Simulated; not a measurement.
# Pb4Rh2, LDA: a self-consistent calculation at fixed positions

Program: an electronic-structure code (development build), plane waves with its own PAW datasets. The cell is a known structure type with other elements put in, then strained and with its atoms displaced. It was generated, and needn't be a real material.

## Input

Lengths are in Å, energies in eV and positions fractional. Keys for the starting density, mixing and convergence are left out.

```yaml
crystal:
  lattice:
    - [-3.449816, 3.449627, 2.931277]
    - [3.355856, -3.477464, 2.853637]
    - [3.460637, 3.488285, -2.963963]
  atoms:
    - { symbol: Pb, position: [0.660687, 0.143299, 0.806366] }
    - { symbol: Pb, position: [0.14789, 0.332722, 0.486319] }
    - { symbol: Pb, position: [0.358814, 0.867382, 0.206532] }
    - { symbol: Pb, position: [0.846269, 0.674189, 0.515676] }
    - { symbol: Rh, position: [0.229947, 0.230862, 0.002534] }
    - { symbol: Rh, position: [0.776605, 0.764063, 0.017588] }
kpoints:
  mp_grid: { grid: [4, 4, 4], shift: [0.5, 0.0, 0.5] }
magnetization:
  spin_polarized: false
scf:
  occupations: { method: fermi_dirac, width: 0.0133 }
  lower_state_search: "off"
hamiltonian:
  pseudopotentials: { kind: paw }
  xc: lda
basis:
  ecutwfc: 420
```

## Result

- Free energy: -58966.5574 eV per cell, -9827.7596 eV per atom (its zero depends on the PAW datasets)
- Energy extrapolated to zero smearing: -58966.5567 eV per cell
- Valence electrons: 90
- k-points at the start of the run: 32
- Spin: not polarised

Electrons near each atom are the smooth valence density's integral over a sphere (radii in Å: Pb 1.40, Rh 1.40). The spheres may overlap, only waves up to 11 Å⁻¹ are summed, and the values aren't ionic charges.

| Atom | Electrons |
|---|---|
| Pb 1 | 12.07 |
| Pb 2 | 12.07 |
| Pb 3 | 12.07 |
| Pb 4 | 12.07 |
| Rh 5 | 16.17 |
| Rh 6 | 16.16 |

Long-wave Fourier components of the smooth valence density, as its integral over the cell times exp(-iG·r), in electrons:

| h k l | d, Å | Re | Im |
|---|---|---|---|
| 0 0 1 | 4.868 | 13.5 | -1.92 |
| 1 -1 0 | 4.854 | 16.2 | -0.07 |
| 1 0 -1 | 4.481 | 4.48 | -0.39 |
| 0 1 -1 | 4.463 | 2.20 | -0.12 |
| 1 0 0 | 4.421 | 4.03 | 0.85 |
| 0 1 0 | 4.340 | 6.21 | -0.18 |
| 1 -1 1 | 3.469 | 11.2 | -2.13 |
| 1 -1 -1 | 3.407 | 11.1 | 0.19 |
| 1 1 -1 | 2.891 | 8.40 | -1.94 |
| 0 1 -2 | 2.755 | -21.5 | -0.53 |
| 1 0 -2 | 2.744 | 19.6 | 0.55 |
| 2 -1 0 | 2.731 | 23.9 | -0.06 |
| 2 -1 -1 | 2.729 | -19.4 | -0.42 |
| 1 -2 1 | 2.717 | 19.6 | 0.49 |

This state isn't known to be the ground state.
